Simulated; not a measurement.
# C2H4Cl2F2, PBEsol: a self-consistent calculation at fixed positions

Program: an electronic-structure code (development build), plane waves with its own PAW datasets. The cell is a slab in vacuum. It was generated, and needn't be a real material.

## Input

Lengths are in Å, energies in eV and positions fractional. Keys for the starting density, mixing and convergence are left out.

```yaml
crystal:
  lattice:
    - [4.226379, 0.0, 0.0]
    - [0.134832, 6.848905, 0.0]
    - [0.0, 0.0, 21.031348]
  atoms:
    - { symbol: C, position: [0.13037, 0.024713, 0.57419796] }
    - { symbol: C, position: [0.650497, 0.807787, 0.42154046] }
    - { symbol: H, position: [0.337397, 0.993344, 0.56033476] }
    - { symbol: H, position: [0.920553, 0.807383, 0.42989116] }
    - { symbol: H, position: [0.088701, 0.233274, 0.40415859] }
    - { symbol: H, position: [0.558503, 0.557299, 0.59584141] }
    - { symbol: Cl, position: [0.985985, 0.211928, 0.5374084] }
    - { symbol: Cl, position: [0.484552, 0.581174, 0.45638614] }
    - { symbol: F, position: [0.926548, 0.868621, 0.55606538] }
    - { symbol: F, position: [0.460883, 0.949523, 0.43838934] }
kpoints:
  mp_grid: { grid: [4, 3, 1], shift: [0.5, 0.5, 0.0] }
magnetization:
  spin_polarized: false
scf:
  occupations: { method: fermi_dirac, width: 0.033 }
  lower_state_search: "off"
hamiltonian:
  pseudopotentials: { kind: paw }
  xc: pbesol
efield:
  axis: 3
  dipole_correction: true
basis:
  ecutwfc: 420
```

## Result

- Free energy: -4266.9963 eV per cell, -426.6996 eV per atom (its zero depends on the PAW datasets)
- Energy extrapolated to zero smearing: -4266.9943 eV per cell
- Valence electrons: 40
- k-points at the start of the run: 6
- Spin: not polarised

Electrons near each atom are the smooth valence density's integral over a sphere (radii in Å: C 1.06, H 0.66, Cl 1.28, F 0.96). The spheres may overlap, only waves up to 11 Å⁻¹ are summed, and the values aren't ionic charges.

| Atom | Electrons |
|---|---|
| C 1 | 4.59 |
| C 2 | 4.49 |
| H 3 | 1.07 |
| H 4 | 0.76 |
| H 5 | 0.44 |
| H 6 | 0.43 |
| Cl 7 | 6.47 |
| Cl 8 | 6.16 |
| F 9 | 6.73 |
| F 10 | 6.85 |

Long-wave Fourier components of the smooth valence density, as its integral over the cell times exp(-iG·r), in electrons:

| h k l | d, Å | Re | Im |
|---|---|---|---|
| 0 0 1 | 21.031 | -36.7 | -0.62 |
| 0 0 2 | 10.516 | 27.8 | 0.97 |
| 0 0 3 | 7.010 | -15.7 | -0.86 |
| 0 1 0 | 6.849 | 12.0 | 7.00 |
| 0 1 1 | 6.512 | -8.28 | -4.72 |
| 0 1 -1 | 6.512 | -13.4 | -7.83 |
| 0 1 2 | 5.739 | 3.15 | 1.31 |
| 0 1 -2 | 5.739 | 12.4 | 7.22 |
| 0 0 4 | 5.258 | 3.30 | 0.32 |
| 0 1 3 | 4.899 | 2.36 | 2.60 |
| 0 1 -3 | 4.899 | -9.32 | -5.49 |
| 1 0 0 | 4.226 | 0.10 | 0.99 |
| 0 0 5 | 4.206 | 6.98 | 0.50 |
| 0 1 4 | 4.171 | -7.19 | -6.24 |

This state isn't known to be the ground state.
